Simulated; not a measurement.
# W3Al6, PBE: a self-consistent calculation at fixed positions

Program: an electronic-structure code (development build), plane waves with its own PAW datasets. The cell matches entry 1528542 of the Crystallography Open Database, at 1.028 times its volume per atom.

## Input

Lengths are in Å, energies in eV and positions fractional. Keys for the starting density, mixing and convergence are left out.

```yaml
crystal:
  lattice:
    - [4.78534, 0.0, 0.0]
    - [-2.39267, 4.144231, 0.0]
    - [0.0, 0.0, 6.665793]
  atoms:
    - { symbol: W, position: [0.5, 0.5, 0.1667] }
    - { symbol: W, position: [0.0, 0.5, 0.83337] }
    - { symbol: W, position: [0.5, 0.0, 0.50003] }
    - { symbol: Al, position: [0.8382, 0.1618, 0.1667] }
    - { symbol: Al, position: [0.6764, 0.8382, 0.83337] }
    - { symbol: Al, position: [0.8382, 0.6764, 0.50003] }
    - { symbol: Al, position: [0.1618, 0.8382, 0.1667] }
    - { symbol: Al, position: [0.3236, 0.1618, 0.83337] }
    - { symbol: Al, position: [0.1618, 0.3236, 0.50003] }
kpoints:
  mp_grid: { grid: [4, 4, 3], shift: [0.0, 0.0, 0.0] }
magnetization:
  spin_polarized: false
scf:
  occupations: { method: fermi_dirac }
  lower_state_search: "off"
hamiltonian:
  pseudopotentials: { kind: paw }
  xc: pbe
basis:
  ecutwfc: 420
```

## Result

- Free energy: -34379.4949 eV per cell, -3819.9439 eV per atom (its zero depends on the PAW datasets)
- Energy extrapolated to zero smearing: -34379.4015 eV per cell
- Valence electrons: 60
- k-points at the start of the run: 8
- Spin: not polarised

Electrons near each atom are the smooth valence density's integral over a sphere (radii in Å: W 1.40, Al 1.40). The spheres may overlap, only waves up to 11 Å⁻¹ are summed, and the values aren't ionic charges.

| Atom | Electrons |
|---|---|
| W 1 | 12.54 |
| W 2 | 12.54 |
| W 3 | 12.54 |
| Al 4 | 2.60 |
| Al 5 | 2.60 |
| Al 6 | 2.60 |
| Al 7 | 2.60 |
| Al 8 | 2.60 |
| Al 9 | 2.60 |

Long-wave Fourier components of the smooth valence density, as its integral over the cell times exp(-iG·r), in electrons:

| h k l | d, Å | Re | Im |
|---|---|---|---|
| 0 1 0 | 4.144 | -8.26 | 0.00 |
| 1 0 0 | 4.144 | -8.26 | 0.00 |
| 1 -1 0 | 4.144 | -8.26 | 0.00 |
| 0 1 1 | 3.519 | -15.5 | 0.00 |
| 0 1 -1 | 3.519 | -15.5 | 0.00 |
| 1 0 1 | 3.519 | 7.76 | 13.4 |
| 1 0 -1 | 3.519 | 7.76 | -13.4 |
| 1 -1 1 | 3.519 | 7.76 | -13.4 |
| 1 -1 -1 | 3.519 | 7.76 | 13.4 |
| 0 1 2 | 2.597 | 11.7 | 0.00 |
| 0 1 -2 | 2.597 | 11.7 | 0.00 |
| 1 0 2 | 2.597 | -5.84 | 10.1 |
| 1 0 -2 | 2.597 | -5.84 | -10.1 |
| 1 -1 2 | 2.597 | -5.85 | -10.1 |

This state isn't known to be the ground state.
